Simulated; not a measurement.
# Ir3BTb, PBE: a self-consistent calculation at fixed positions

Program: an electronic-structure code (development build), plane waves with its own PAW datasets. The cell is a known structure type with other elements put in, then strained and with its atoms displaced. It was generated, and needn't be a real material.

## Input

Lengths are in Å, energies in eV and positions fractional. Keys for the starting density, mixing and convergence are left out.

```yaml
crystal:
  lattice:
    - [4.169556, 0.039699, -0.008655]
    - [0.039699, 4.205479, 0.055007]
    - [-0.008655, 0.055007, 4.128814]
  atoms:
    - { symbol: Ir, position: [0.995783, 0.502383, 0.485666], spin: 1.0 }
    - { symbol: Ir, position: [0.48808, 0.999562, 0.49035], spin: -1.0 }
    - { symbol: Ir, position: [0.482489, 0.518281, 0.979056], spin: 1.0 }
    - { symbol: B, position: [0.496207, 0.510966, 0.514283] }
    - { symbol: Tb, position: [0.99343, 0.005226, 0.990768], spin: -6.0 }
kpoints:
  mp_grid: { grid: [4, 4, 4], shift: [0.5, 0.5, 0.0] }
magnetization:
  spin_polarized: true
scf:
  occupations: { method: fermi_dirac }
hamiltonian:
  pseudopotentials: { kind: paw }
  xc: pbe
basis:
  ecutwfc: 420
```

## Result

- Free energy: -45908.2642 eV per cell, -9181.6528 eV per atom (its zero depends on the PAW datasets)
- Energy extrapolated to zero smearing: -45908.1436 eV per cell
- Valence electrons: 73
- k-points at the start of the run: 32
- Spin: collinear
- Total spin moment of the cell: about -6.2 μB

Electrons near each atom are the smooth valence density's integral over a sphere (radii in Å: Ir 1.40, B 1.15, Tb 1.40). The spheres may overlap, only waves up to 11 Å⁻¹ are summed, and the values aren't ionic charges. The spin moments are the program's own, from other spheres that don't overlap.

| Atom | Electrons | Spin moment, μB |
|---|---|---|
| Ir 1 | 16.22 | -0.04 |
| Ir 2 | 16.21 | -0.04 |
| Ir 3 | 16.29 | -0.03 |
| B 4 | 3.88 | 0.00 |
| Tb 5 | 16.97 | -5.99 |

Long-wave Fourier components of the smooth valence density, as its integral over the cell times exp(-iG·r), in electrons:

| h k l | d, Å | Re | Im |
|---|---|---|---|
| 0 1 0 | 4.204 | -0.38 | 1.37 |
| 1 0 0 | 4.169 | -0.36 | -1.48 |
| 0 0 1 | 4.128 | -0.49 | 0.78 |
| 1 1 0 | 2.989 | 2.91 | -0.92 |
| 0 1 1 | 2.985 | 2.86 | -0.02 |
| 1 0 -1 | 2.940 | 2.87 | 0.97 |
| 1 -1 0 | 2.932 | 2.60 | 2.03 |
| 1 0 1 | 2.927 | 3.05 | -1.17 |
| 0 1 -1 | 2.907 | 3.04 | 0.95 |
| 1 1 1 | 2.439 | 31.7 | 3.66 |
| 1 -1 -1 | 2.415 | 31.5 | 0.36 |
| 1 1 -1 | 2.403 | 31.2 | -2.04 |
| 1 -1 1 | 2.366 | 30.0 | 5.81 |
| 0 2 0 | 2.102 | 27.1 | -2.17 |

This state isn't known to be the ground state. An open f shell has many self-consistent states, and a run often ends in a higher one.
